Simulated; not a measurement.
# Co2Tl2As2O10, PBE: a self-consistent calculation at fixed positions

Program: an electronic-structure code (development build), plane waves with its own PAW datasets. The cell is a slab in vacuum. It was generated, and needn't be a real material.

## Input

Lengths are in Å, energies in eV and positions fractional. Keys for the starting density, mixing and convergence are left out.

```yaml
crystal:
  lattice:
    - [6.506434, 0.0, 0.0]
    - [-2.3149, 6.210747, 0.0]
    - [0.0, 0.0, 16.969684]
  atoms:
    - { symbol: Co, position: [0.185696, 0.458275, 0.263739] }
    - { symbol: Co, position: [0.583452, 0.16583, 0.073013] }
    - { symbol: Tl, position: [0.118788, 0.841506, 0.147504] }
    - { symbol: Tl, position: [0.625878, 0.824941, 0.200044] }
    - { symbol: As, position: [0.144392, 0.305609, 0.070607] }
    - { symbol: As, position: [0.619292, 0.347558, 0.270087] }
    - { symbol: O, position: [0.328601, 0.781654, 0.248316] }
    - { symbol: O, position: [0.462634, 0.854649, 0.095061] }
    - { symbol: O, position: [0.122108, 0.478304, 0.149613] }
    - { symbol: O, position: [0.639637, 0.161855, 0.198189] }
    - { symbol: O, position: [0.062618, 0.153408, 0.275983] }
    - { symbol: O, position: [0.72518, 0.508008, 0.066284] }
    - { symbol: O, position: [0.89543, 0.148499, 0.055859] }
    - { symbol: O, position: [0.080166, 0.766093, 0.007711] }
    - { symbol: O, position: [0.264104, 0.146875, 0.105655] }
    - { symbol: O, position: [0.500598, 0.48342, 0.232635] }
kpoints:
  mp_grid: { grid: [3, 3, 1], shift: [0.0, 0.0, 0.0] }
magnetization:
  spin_polarized: false
scf:
  occupations: { method: fermi_dirac }
  lower_state_search: "off"
hamiltonian:
  pseudopotentials: { kind: paw }
  xc: pbe
basis:
  ecutwfc: 420
```

## Result

- Free energy: -48500.8734 eV per cell, -3031.3046 eV per atom (its zero depends on the PAW datasets)
- Energy extrapolated to zero smearing: -48500.5095 eV per cell
- Valence electrons: 150
- k-points at the start of the run: 5
- Spin: not polarised

Electrons near each atom are the smooth valence density's integral over a sphere (radii in Å: Co 1.39, Tl 1.40, As 1.40, O 0.95). The spheres may overlap, only waves up to 11 Å⁻¹ are summed, and the values aren't ionic charges.

| Atom | Electrons |
|---|---|
| Co 1 | 16.61 |
| Co 2 | 16.35 |
| Tl 3 | 11.25 |
| Tl 4 | 11.48 |
| As 5 | 16.19 |
| As 6 | 15.67 |
| O 7 | 5.59 |
| O 8 | 5.52 |
| O 9 | 5.64 |
| O 10 | 5.67 |
| O 11 | 5.36 |
| O 12 | 5.24 |
| O 13 | 5.77 |
| O 14 | 5.19 |
| O 15 | 5.89 |
| O 16 | 6.01 |

Long-wave Fourier components of the smooth valence density, as its integral over the cell times exp(-iG·r), in electrons:

| h k l | d, Å | Re | Im |
|---|---|---|---|
| 0 0 1 | 16.970 | 68.4 | -107 |
| 0 0 2 | 8.485 | -29.3 | -63.8 |
| 0 1 0 | 6.211 | -7.09 | -25.6 |
| 1 0 0 | 6.097 | -8.39 | -14.8 |
| 0 1 1 | 5.832 | -5.22 | -0.84 |
| 0 1 -1 | 5.832 | 26.3 | -23.6 |
| 1 0 1 | 5.738 | -10.3 | 7.17 |
| 1 0 -1 | 5.738 | 13.4 | -16.4 |
| 0 0 3 | 5.657 | -6.26 | -2.49 |
| 1 -1 0 | 5.393 | -14.2 | 7.77 |
| 1 -1 1 | 5.140 | -0.01 | 5.24 |
| 1 -1 -1 | 5.140 | -21.4 | -10.5 |
| 0 1 2 | 5.012 | 12.4 | -18.1 |
| 0 1 -2 | 5.012 | 26.9 | 8.75 |

This state isn't known to be the ground state.
